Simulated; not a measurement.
# VF3K, Hartree-Fock: a self-consistent calculation at fixed positions

Program: an electronic-structure code (development build), plane waves with its own PAW datasets. The cell is strained, with displaced atoms. It was generated, and needn't be a real material.

## Input

Lengths are in Å, energies in eV and positions fractional. Keys for the starting density, mixing and convergence are left out.

```yaml
crystal:
  lattice:
    - [4.075523, 0.037874, 0.10527]
    - [0.037874, 4.162541, -0.06511]
    - [0.10527, -0.06511, 3.960134]
  atoms:
    - { symbol: V, position: [0.539646, 0.475977, 0.501671], spin: 2.0 }
    - { symbol: F, position: [0.491507, 0.521601, 0.95356], spin: 0.0 }
    - { symbol: F, position: [0.985554, 0.505639, 0.490665], spin: 0.0 }
    - { symbol: F, position: [0.487866, 0.006324, 0.483036], spin: 0.0 }
    - { symbol: K, position: [0.042622, 0.984332, 0.002612], spin: 0.0 }
kpoints:
  mp_grid: { grid: [5, 4, 5], shift: [0, 0, 0] }
magnetization:
  spin_polarized: true
scf:
  occupations: { method: fermi_dirac }
hamiltonian:
  pseudopotentials: { kind: paw }
  xc: hf
basis:
  ecutwfc: 420
```

## Result

- Free energy: -6814.5115 eV per cell, -1362.9023 eV per atom (its zero depends on the PAW datasets)
- Energy extrapolated to zero smearing: -6814.5115 eV per cell
- Valence electrons: 43
- k-points at the start of the run: 51
- Spin: collinear
- Total spin moment of the cell: about 3.0 μB

Electrons near each atom are the smooth valence density's integral over a sphere (radii in Å: V 1.40, F 0.96, K 1.40). The spheres may overlap, only waves up to 11 Å⁻¹ are summed, and the values aren't ionic charges. The spin moments are the program's own, from other spheres that don't overlap.

| Atom | Electrons | Spin moment, μB |
|---|---|---|
| V 1 | 12.96 | 2.10 |
| F 2 | 6.94 | 0.03 |
| F 3 | 6.92 | 0.03 |
| F 4 | 6.88 | 0.02 |
| K 5 | 7.83 | 0.00 |

Long-wave Fourier components of the smooth valence density, as its integral over the cell times exp(-iG·r), in electrons:

| h k l | d, Å | Re | Im |
|---|---|---|---|
| 0 1 0 | 4.160 | -9.80 | -0.04 |
| 1 0 0 | 4.071 | -9.81 | 0.51 |
| 0 0 1 | 3.954 | -10.0 | 0.76 |
| 1 1 0 | 2.939 | 7.59 | -2.62 |
| 1 0 1 | 2.914 | 7.45 | -5.21 |
| 0 1 -1 | 2.914 | 8.02 | 4.50 |
| 1 -1 0 | 2.881 | 6.56 | -5.25 |
| 0 1 1 | 2.820 | 7.39 | 0.45 |
| 1 0 -1 | 2.764 | 7.04 | -2.12 |
| 1 -1 1 | 2.398 | 11.0 | 5.62 |
| 1 1 1 | 2.376 | 11.0 | 2.30 |
| 1 1 -1 | 2.342 | 10.7 | -2.06 |
| 1 -1 -1 | 2.265 | 11.0 | 1.24 |
| 0 2 0 | 2.080 | 21.6 | 0.67 |

This state isn't known to be the ground state. A hybrid can settle in a wrong state on a partly filled d or f shell, so these values are doubtful.
